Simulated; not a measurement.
# O2Na5SNi, PBE: a self-consistent calculation at fixed positions

Program: an electronic-structure code (development build), plane waves with its own PAW datasets. The cell is strained, with displaced atoms. It was generated, and needn't be a real material.

## Input

Lengths are in Å, energies in eV and positions fractional. Keys for the starting density, mixing and convergence are left out.

```yaml
crystal:
  lattice:
    - [4.667109, -0.025723, 0.053111]
    - [-0.025723, 4.63458, 0.052462]
    - [0.094371, 0.093217, 8.242083]
  atoms:
    - { symbol: O, position: [0.978541, 0.00607, 0.219649] }
    - { symbol: O, position: [0.009175, 0.01374, 0.779403] }
    - { symbol: Na, position: [0.007073, 0.486806, 0.264458] }
    - { symbol: Na, position: [0.503439, 0.000469, 0.253886] }
    - { symbol: Na, position: [7.8e-05, 0.503725, 0.753048] }
    - { symbol: Na, position: [0.519071, 0.001372, 0.746659] }
    - { symbol: S, position: [0.536108, 0.493625, 0.49214] }
    - { symbol: Na, position: [0.004964, 0.007207, 0.498268] }
    - { symbol: Ni, position: [0.9992, 0.972456, 0.017075] }
kpoints:
  mp_grid: { grid: [4, 4, 3], shift: [0.5, 0.5, 0.0] }
magnetization:
  spin_polarized: false
scf:
  occupations: { method: fermi_dirac }
  lower_state_search: "off"
hamiltonian:
  pseudopotentials: { kind: paw }
  xc: pbe
basis:
  ecutwfc: 420
```

## Result

- Free energy: -15312.9162 eV per cell, -1701.4351 eV per atom (its zero depends on the PAW datasets)
- Energy extrapolated to zero smearing: -15312.8036 eV per cell
- Valence electrons: 81
- k-points at the start of the run: 24
- Spin: not polarised

Electrons near each atom are the smooth valence density's integral over a sphere (radii in Å: O 0.95, Na 1.40, S 1.32, Ni 1.38). The spheres may overlap, only waves up to 11 Å⁻¹ are summed, and the values aren't ionic charges.

| Atom | Electrons |
|---|---|
| O 1 | 5.72 |
| O 2 | 5.59 |
| Na 3 | 8.36 |
| Na 4 | 8.35 |
| Na 5 | 8.34 |
| Na 6 | 8.32 |
| S 7 | 5.22 |
| Na 8 | 8.34 |
| Ni 9 | 18.16 |

Long-wave Fourier components of the smooth valence density, as its integral over the cell times exp(-iG·r), in electrons:

| h k l | d, Å | Re | Im |
|---|---|---|---|
| 0 0 1 | 8.239 | 4.32 | -2.14 |
| 1 0 0 | 4.666 | 30.2 | 2.04 |
| 0 1 0 | 4.633 | 29.8 | 0.98 |
| 0 0 2 | 4.119 | -13.0 | -1.09 |
| 1 0 1 | 4.101 | 13.6 | -1.88 |
| 0 1 1 | 4.079 | 13.6 | 1.59 |
| 1 0 -1 | 4.021 | 13.4 | 0.80 |
| 0 1 -1 | 4.000 | 13.9 | 4.55 |
| 1 -1 0 | 3.307 | 5.85 | -0.51 |
| 1 1 0 | 3.269 | 5.71 | 2.11 |
| 1 0 2 | 3.124 | 9.16 | -2.17 |
| 0 1 2 | 3.114 | 9.04 | -1.57 |
| 1 1 1 | 3.073 | 6.58 | 1.76 |
| 1 -1 1 | 3.069 | 7.18 | -3.18 |

This state isn't known to be the ground state.
